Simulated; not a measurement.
# ZnC2Cl2, r2SCAN: a self-consistent calculation at fixed positions

Program: an electronic-structure code (development build), plane waves with its own PAW datasets. The cell is a known structure type with other elements put in, at an estimated volume. It was generated, and needn't be a real material.

## Input

Lengths are in Å, energies in eV and positions fractional. Keys for the starting density, mixing and convergence are left out.

```yaml
crystal:
  lattice:
    - [3.827981, 3.827981, 0.0]
    - [3.827981, -3.827981, 0.0]
    - [0.0, 0.0, -3.827981]
  atoms:
    - { symbol: Zn, position: [0.0, 0.0, 0.0] }
    - { symbol: C, position: [0.25, 0.75, 0.0] }
    - { symbol: C, position: [0.75, 0.25, 0.0] }
    - { symbol: Cl, position: [0.25, 0.25, 0.5] }
    - { symbol: Cl, position: [0.75, 0.75, 0.5] }
kpoints:
  mp_grid: { grid: [4, 4, 5], shift: [0.0, 0.0, 0.0] }
magnetization:
  spin_polarized: false
scf:
  occupations: { method: fermi_dirac }
  lower_state_search: "off"
hamiltonian:
  pseudopotentials: { kind: paw }
  xc: r2scan
basis:
  ecutwfc: 500
```

## Result

- Free energy: -5983.7517 eV per cell, -1196.7503 eV per atom (its zero depends on the PAW datasets)
- Energy extrapolated to zero smearing: -5983.6624 eV per cell
- Valence electrons: 34
- k-points at the start of the run: 21
- Spin: not polarised

Electrons near each atom are the smooth valence density's integral over a sphere (radii in Å: Zn 1.40, C 1.06, Cl 1.28). The spheres may overlap, only waves up to 11 Å⁻¹ are summed, and the values aren't ionic charges.

| Atom | Electrons |
|---|---|
| Zn 1 | 11.69 |
| C 2 | 3.02 |
| C 3 | 3.02 |
| Cl 4 | 6.04 |
| Cl 5 | 6.04 |

Long-wave Fourier components of the smooth valence density, as its integral over the cell times exp(-iG·r), in electrons:

| h k l | d, Å | Re | Im |
|---|---|---|---|
| 0 1 0 | 5.414 | 10.3 | 0.00 |
| 1 0 0 | 5.414 | 10.3 | 0.00 |
| 0 0 1 | 3.828 | 5.62 | 0.00 |
| 1 1 0 | 3.828 | 5.64 | 0.00 |
| 1 -1 0 | 3.828 | 13.5 | 0.00 |
| 0 1 1 | 3.126 | 8.47 | 0.00 |
| 0 1 -1 | 3.126 | 8.47 | 0.00 |
| 1 0 1 | 3.126 | 8.47 | 0.00 |
| 1 0 -1 | 3.126 | 8.47 | 0.00 |
| 0 2 0 | 2.707 | -1.43 | 0.00 |
| 1 1 1 | 2.707 | 17.8 | 0.00 |
| 1 1 -1 | 2.707 | 17.8 | 0.00 |
| 1 -1 1 | 2.707 | -1.43 | 0.00 |
| 1 -1 -1 | 2.707 | -1.43 | 0.00 |

This state isn't known to be the ground state.
